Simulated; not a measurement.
# Rh2La2In4, PBE +U: a self-consistent calculation at fixed positions

Program: an electronic-structure code (development build), plane waves with its own PAW datasets. The cell is strained, with displaced atoms. It was generated, and needn't be a real material.

## Input

Lengths are in Å, energies in eV and positions fractional. Keys for the starting density, mixing and convergence are left out.

```yaml
crystal:
  lattice:
    - [4.458246, -0.008465, -0.032248]
    - [2.238809, -5.15832, -0.00586]
    - [0.057208, 0.015913, -7.910339]
  atoms:
    - { symbol: Rh, position: [0.779098, 0.446073, 0.79182] }
    - { symbol: Rh, position: [0.215198, 0.534025, 0.219877] }
    - { symbol: La, position: [0.046003, 0.886672, 0.764502] }
    - { symbol: La, position: [0.033694, 0.102611, 0.23548] }
    - { symbol: In, position: [0.407525, 0.283792, 0.952397] }
    - { symbol: In, position: [0.631038, 0.713493, 0.448841] }
    - { symbol: In, position: [0.602504, 0.731611, 0.038189] }
    - { symbol: In, position: [0.381308, 0.27244, 0.566998] }
kpoints:
  mp_grid: { grid: [5, 4, 3], shift: [0.0, 0.0, 0.5] }
magnetization:
  spin_polarized: false
scf:
  occupations: { method: fermi_dirac }
  lower_state_search: "off"
hamiltonian:
  pseudopotentials: { kind: paw }
  xc: pbe
  hubbard:
    projectors: all-electron-ortho-atomic
    sites: [{ species: Rh, l: d, u_eff: 3.36 }]
basis:
  ecutwfc: 420
```

## Result

- Free energy: -47696.4749 eV per cell, -5962.0594 eV per atom (its zero depends on the PAW datasets)
- Energy extrapolated to zero smearing: -47696.3992 eV per cell
- Valence electrons: 108
- k-points at the start of the run: 31
- Spin: not polarised

Electrons near each atom are the smooth valence density's integral over a sphere (radii in Å: Rh 1.40, La 1.40, In 1.40). The spheres may overlap, only waves up to 11 Å⁻¹ are summed, and the values aren't ionic charges.

| Atom | Electrons |
|---|---|
| Rh 1 | 16.53 |
| Rh 2 | 16.42 |
| La 3 | 8.28 |
| La 4 | 8.30 |
| In 5 | 11.79 |
| In 6 | 11.46 |
| In 7 | 11.76 |
| In 8 | 11.48 |

Eigenvalues of the Hubbard occupation matrices (for one spin):

- Rh 1 4d: 0.82 0.86 0.87 0.88 0.90
- Rh 2 4d: 0.81 0.86 0.87 0.88 0.91

Long-wave Fourier components of the smooth valence density, as its integral over the cell times exp(-iG·r), in electrons:

| h k l | d, Å | Re | Im |
|---|---|---|---|
| 0 0 1 | 7.910 | 9.62 | 1.51 |
| 0 1 0 | 5.154 | -23.6 | -1.36 |
| 0 1 -1 | 4.326 | -15.8 | -0.70 |
| 0 1 1 | 4.310 | 6.56 | -0.30 |
| 1 1 0 | 4.097 | -7.32 | -1.40 |
| 1 0 0 | 4.086 | -11.8 | -1.94 |
| 0 0 2 | 3.955 | -5.51 | 1.30 |
| 1 1 1 | 3.656 | 11.6 | 2.70 |
| 1 0 1 | 3.652 | -16.5 | -1.33 |
| 1 1 -1 | 3.621 | -5.34 | -3.20 |
| 1 0 -1 | 3.608 | 15.9 | 2.30 |
| 0 1 -2 | 3.144 | 9.16 | 4.38 |
| 0 1 2 | 3.131 | 7.78 | 0.24 |
| 1 0 2 | 2.863 | -39.7 | 4.26 |

This state isn't known to be the ground state.
